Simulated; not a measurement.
# PGe, PBEsol: a self-consistent calculation at fixed positions

Program: an electronic-structure code (development build), plane waves with its own PAW datasets. The cell is a known structure type with other elements put in, at an estimated volume. It was generated, and needn't be a real material.

## Input

Lengths are in Å, energies in eV and positions fractional. Keys for the starting density, mixing and convergence are left out.

```yaml
crystal:
  lattice:
    - [0.0, 3.574185, 0.0]
    - [3.574185, 0.0, 0.0]
    - [1.787092, 1.787092, -2.805471]
  atoms:
    - { symbol: P, position: [0.414, 0.414, 0.172] }
    - { symbol: Ge, position: [0.0, 0.0, 0.0] }
kpoints:
  mp_grid: { grid: [6, 6, 6], shift: [0.0, 0.0, 0.0] }
magnetization:
  spin_polarized: false
scf:
  occupations: { method: tetrahedron }
  lower_state_search: "off"
hamiltonian:
  pseudopotentials: { kind: paw }
  xc: pbesol
basis:
  ecutwfc: 420
```

## Result

- Free energy: -4993.5165 eV per cell, -2496.7583 eV per atom (its zero depends on the PAW datasets)
- Valence electrons: 19
- k-points at the start of the run: 30
- Spin: not polarised

Electrons near each atom are the smooth valence density's integral over a sphere (radii in Å: P 1.39, Ge 1.40). The spheres may overlap, only waves up to 11 Å⁻¹ are summed, and the values aren't ionic charges.

| Atom | Electrons |
|---|---|
| P 1 | 4.62 |
| Ge 2 | 13.01 |

Long-wave Fourier components of the smooth valence density, as its integral over the cell times exp(-iG·r), in electrons:

| h k l | d, Å | Re | Im |
|---|---|---|---|
| 0 1 0 | 3.014 | 8.13 | -0.92 |
| 0 1 1 | 3.014 | 8.13 | 0.92 |
| 1 0 0 | 3.014 | 8.13 | -0.92 |
| 1 0 1 | 3.014 | 8.13 | 0.92 |
| 0 0 1 | 2.805 | 9.96 | -1.35 |
| 1 -1 0 | 2.527 | 9.76 | 0.00 |
| 1 1 1 | 2.527 | 9.76 | 0.00 |
| 1 1 0 | 1.878 | 6.96 | 0.12 |
| 1 1 2 | 1.878 | 6.96 | -0.12 |
| 1 -1 1 | 1.878 | 6.96 | -0.12 |
| 1 -1 -1 | 1.878 | 6.96 | 0.12 |
| 0 2 1 | 1.787 | 6.65 | 0.00 |
| 2 0 1 | 1.787 | 6.65 | 0.00 |
| 0 1 2 | 1.657 | 6.14 | -0.13 |

This state isn't known to be the ground state.
